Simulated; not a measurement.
# Cu2CaS2, PBEsol: a self-consistent calculation at fixed positions

Program: an electronic-structure code (development build), plane waves with its own PAW datasets. The cell matches entry 4001658 of the Crystallography Open Database, at 1.014 times its volume per atom.

## Input

Lengths are in Å, energies in eV and positions fractional. Keys for the starting density, mixing and convergence are left out.

```yaml
crystal:
  lattice:
    - [1.979112, 3.427922, 0.0]
    - [-1.979112, 3.427922, 0.0]
    - [0.0, 0.0, 6.55317]
  atoms:
    - { symbol: Cu, position: [0.3333, 0.3334, 0.37649] }
    - { symbol: Cu, position: [0.6667, 0.6666, 0.62351] }
    - { symbol: Ca, position: [0.0, 0.0, 0.0] }
    - { symbol: S, position: [0.3333, 0.3334, 0.7463] }
    - { symbol: S, position: [0.6667, 0.6666, 0.2537] }
kpoints:
  mp_grid: { grid: [5, 5, 3], shift: [0.0, 0.0, 0.0] }
magnetization:
  spin_polarized: false
scf:
  occupations: { method: fermi_dirac }
  lower_state_search: "off"
hamiltonian:
  pseudopotentials: { kind: paw }
  xc: pbesol
basis:
  ecutwfc: 420
```

## Result

- Free energy: -16745.8613 eV per cell, -3349.1723 eV per atom (its zero depends on the PAW datasets)
- Energy extrapolated to zero smearing: -16745.8610 eV per cell
- Valence electrons: 60
- k-points at the start of the run: 24
- Spin: not polarised

Electrons near each atom are the smooth valence density's integral over a sphere (radii in Å: Cu 1.40, Ca 1.40, S 1.32). The spheres may overlap, only waves up to 11 Å⁻¹ are summed, and the values aren't ionic charges.

| Atom | Electrons |
|---|---|
| Cu 1 | 18.54 |
| Cu 2 | 18.54 |
| Ca 3 | 8.51 |
| S 4 | 5.44 |
| S 5 | 5.44 |

Long-wave Fourier components of the smooth valence density, as its integral over the cell times exp(-iG·r), in electrons:

| h k l | d, Å | Re | Im |
|---|---|---|---|
| 0 0 1 | 6.553 | -17.1 | 0.00 |
| 0 1 0 | 3.428 | -12.4 | 0.00 |
| 1 0 0 | 3.428 | -12.4 | 0.00 |
| 1 1 0 | 3.428 | -12.4 | 0.00 |
| 0 0 2 | 3.277 | 0.54 | 0.00 |
| 0 1 1 | 3.038 | 3.00 | 0.00 |
| 0 1 -1 | 3.038 | 29.3 | 0.00 |
| 1 0 1 | 3.038 | 2.99 | 0.00 |
| 1 0 -1 | 3.038 | 29.3 | 0.00 |
| 1 1 1 | 3.038 | 29.3 | 0.00 |
| 1 1 -1 | 3.038 | 2.99 | 0.00 |
| 0 1 2 | 2.369 | 28.0 | 0.00 |
| 0 1 -2 | 2.369 | -16.4 | 0.00 |
| 1 0 2 | 2.369 | 28.0 | 0.00 |

This state isn't known to be the ground state.
